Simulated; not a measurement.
# LuSi2Pt2, a composed functional: a self-consistent calculation at fixed positions

Program: an electronic-structure code (development build), plane waves with its own PAW datasets. The cell is a known structure type with other elements put in, at an estimated volume. It was generated, and needn't be a real material.

## Input

Lengths are in Å, energies in eV and positions fractional. Keys for the starting density, mixing and convergence are left out.

```yaml
crystal:
  lattice:
    - [0.0, 4.12495, 0.0]
    - [4.12495, 0.0, 0.0]
    - [2.062475, 2.062475, -4.864696]
  atoms:
    - { symbol: Lu, position: [0.0, 0.0, 0.0] }
    - { symbol: Si, position: [0.375, 0.375, 0.25] }
    - { symbol: Si, position: [0.625, 0.625, 0.75] }
    - { symbol: Pt, position: [0.75, 0.25, 0.5] }
    - { symbol: Pt, position: [0.25, 0.75, 0.5] }
kpoints:
  mp_grid: { grid: [3, 3, 3], shift: [0, 0, 0] }
magnetization:
  spin_polarized: false
scf:
  occupations: { method: gaussian, width: 0.0105 }
hamiltonian:
  pseudopotentials: { kind: paw }
  xc: { exchange: pbe, correlation: pbe, exx: { coeff: 0.13 } }
basis:
  ecutwfc: 420
```

## Result

The hybrid ran on the mesh above. Its free energy and density were then corrected to a 5×5×4 mesh, by adding the change that a PBE run showed between the two meshes.

- Free energy: -41053.5604 eV per cell, -8210.7121 eV per atom (its zero depends on the PAW datasets)
- Valence electrons: 69
- k-points at the start of the run: 6
- Spin: not polarised

Electrons near each atom are the smooth valence density's integral over a sphere (radii in Å: Lu 1.40, Si 1.40, Pt 1.40). The spheres may overlap, only waves up to 11 Å⁻¹ are summed, and the values aren't ionic charges.

| Atom | Electrons |
|---|---|
| Lu 1 | 22.78 |
| Si 2 | 4.00 |
| Si 3 | 4.00 |
| Pt 4 | 17.40 |
| Pt 5 | 17.40 |

Long-wave Fourier components of the smooth valence density, as its integral over the cell times exp(-iG·r), in electrons:

| h k l | d, Å | Re | Im |
|---|---|---|---|
| 0 0 1 | 4.865 | -8.23 | 0.00 |
| 0 1 0 | 3.798 | 16.7 | 0.00 |
| 0 1 1 | 3.798 | 16.7 | 0.00 |
| 1 0 0 | 3.798 | 16.7 | 0.00 |
| 1 0 1 | 3.798 | 16.7 | 0.00 |
| 1 1 1 | 2.917 | -2.41 | 0.00 |
| 1 -1 0 | 2.917 | -2.43 | 0.00 |
| 0 1 2 | 2.550 | 16.2 | 0.00 |
| 0 1 -1 | 2.550 | 16.2 | 0.00 |
| 1 0 2 | 2.550 | 16.2 | 0.00 |
| 1 0 -1 | 2.550 | 16.2 | 0.00 |
| 1 1 0 | 2.502 | 33.1 | 0.00 |
| 1 1 2 | 2.502 | 33.1 | 0.00 |
| 1 -1 1 | 2.502 | 33.0 | 0.00 |

This state isn't known to be the ground state.
